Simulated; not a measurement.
# INaO4, PBE: a self-consistent calculation at fixed positions

Program: an electronic-structure code (development build), plane waves with its own PAW datasets. The cell is a known structure type with other elements put in, at an estimated volume. It was generated, and needn't be a real material.

## Input

Lengths are in Å, energies in eV and positions fractional. Keys for the starting density, mixing and convergence are left out.

```yaml
crystal:
  lattice:
    - [0.0, 5.31506, 0.0]
    - [5.31506, 0.0, 0.0]
    - [2.65753, 2.65753, -4.083955]
  atoms:
    - { symbol: I, position: [0.0, 0.0, 0.0] }
    - { symbol: Na, position: [0.75, 0.25, 0.5] }
    - { symbol: O, position: [0.364, 0.002, 0.74] }
    - { symbol: O, position: [0.998, 0.104, 0.26] }
    - { symbol: O, position: [0.896, 0.258, 0.74] }
    - { symbol: O, position: [0.742, 0.636, 0.26] }
kpoints:
  mp_grid: { grid: [4, 4, 5], shift: [0.5, 0.5, 0.5] }
magnetization:
  spin_polarized: false
scf:
  occupations: { method: fermi_dirac }
  lower_state_search: "off"
hamiltonian:
  pseudopotentials: { kind: paw }
  xc: pbe
basis:
  ecutwfc: 420
```

## Result

- Free energy: -11260.2693 eV per cell, -1876.7115 eV per atom (its zero depends on the PAW datasets)
- Energy extrapolated to zero smearing: -11260.2693 eV per cell
- Valence electrons: 50
- k-points at the start of the run: 40
- Spin: not polarised

Electrons near each atom are the smooth valence density's integral over a sphere (radii in Å: I 1.40, Na 1.40, O 0.95). The spheres may overlap, only waves up to 11 Å⁻¹ are summed, and the values aren't ionic charges.

| Atom | Electrons |
|---|---|
| I 1 | 16.85 |
| Na 2 | 10.08 |
| O 3 | 5.77 |
| O 4 | 5.77 |
| O 5 | 5.77 |
| O 6 | 5.77 |

Long-wave Fourier components of the smooth valence density, as its integral over the cell times exp(-iG·r), in electrons:

| h k l | d, Å | Re | Im |
|---|---|---|---|
| 0 1 0 | 4.455 | 18.3 | -12.2 |
| 0 1 1 | 4.455 | 18.3 | 12.2 |
| 1 0 0 | 4.455 | 18.3 | 12.2 |
| 1 0 1 | 4.455 | 18.3 | -12.2 |
| 0 0 1 | 4.084 | 3.29 | 0.00 |
| 1 1 1 | 3.758 | 5.60 | 0.00 |
| 1 -1 0 | 3.758 | 5.60 | 0.00 |
| 1 1 0 | 2.765 | 15.5 | -12.2 |
| 1 1 2 | 2.765 | 15.5 | 12.2 |
| 1 -1 1 | 2.765 | 15.5 | -12.2 |
| 1 -1 -1 | 2.765 | 15.5 | 12.2 |
| 0 2 1 | 2.658 | 6.92 | 0.00 |
| 2 0 1 | 2.658 | 6.92 | 0.00 |
| 0 1 2 | 2.423 | 3.41 | -3.09 |

This state isn't known to be the ground state.
